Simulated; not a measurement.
# Zn2Pd2, a composed functional: a self-consistent calculation at fixed positions

Program: an electronic-structure code (development build), plane waves with its own PAW datasets. The cell matches entry 1538775 of the Crystallography Open Database, at 1.030 times its volume per atom.

## Input

Lengths are in Å, energies in eV and positions fractional. Keys for the starting density, mixing and convergence are left out.

```yaml
crystal:
  lattice:
    - [4.1412097, 0.0, 0.0]
    - [0.0, 4.1412097, 0.0]
    - [0.0, 0.0, 3.37963113]
  atoms:
    - { symbol: Zn, position: [0.0, 0.5, 0.5] }
    - { symbol: Zn, position: [0.5, 0.0, 0.5] }
    - { symbol: Pd, position: [0.0, 0.0, 0.0] }
    - { symbol: Pd, position: [0.5, 0.5, 0.0] }
kpoints:
  mp_grid: { grid: [4, 4, 5], shift: [0.0, 0.0, 0.5] }
magnetization:
  spin_polarized: false
scf:
  occupations: { method: gaussian, width: 0.0923 }
  lower_state_search: "off"
hamiltonian:
  pseudopotentials: { kind: paw }
  xc: { exchange: r2scan, correlation: pbesol }
basis:
  ecutwfc: 500
```

## Result

- Free energy: -20651.6347 eV per cell, -5162.9087 eV per atom (its zero depends on the PAW datasets)
- Energy extrapolated to zero smearing: -20651.6326 eV per cell
- Valence electrons: 60
- k-points at the start of the run: 18
- Spin: not polarised

Electrons near each atom are the smooth valence density's integral over a sphere (radii in Å: Zn 1.40, Pd 1.40). The spheres may overlap, only waves up to 11 Å⁻¹ are summed, and the values aren't ionic charges.

| Atom | Electrons |
|---|---|
| Zn 1 | 11.35 |
| Zn 2 | 11.35 |
| Pd 3 | 17.48 |
| Pd 4 | 17.48 |

Long-wave Fourier components of the smooth valence density, as its integral over the cell times exp(-iG·r), in electrons:

| h k l | d, Å | Re | Im |
|---|---|---|---|
| 0 0 1 | 3.380 | 7.53 | 0.00 |
| 1 1 0 | 2.928 | 6.27 | 0.00 |
| 1 -1 0 | 2.928 | 6.27 | 0.00 |
| 1 1 1 | 2.213 | 30.9 | 0.00 |
| 1 1 -1 | 2.213 | 30.9 | 0.00 |
| 1 -1 1 | 2.213 | 30.9 | 0.00 |
| 1 -1 -1 | 2.213 | 30.9 | 0.00 |
| 0 2 0 | 2.071 | 28.8 | 0.00 |
| 2 0 0 | 2.071 | 28.8 | 0.00 |
| 0 2 1 | 1.766 | 0.54 | 0.00 |
| 0 2 -1 | 1.766 | 0.54 | 0.00 |
| 2 0 1 | 1.766 | 0.54 | 0.00 |
| 2 0 -1 | 1.766 | 0.54 | 0.00 |
| 0 0 2 | 1.690 | 22.1 | 0.00 |

This state isn't known to be the ground state.
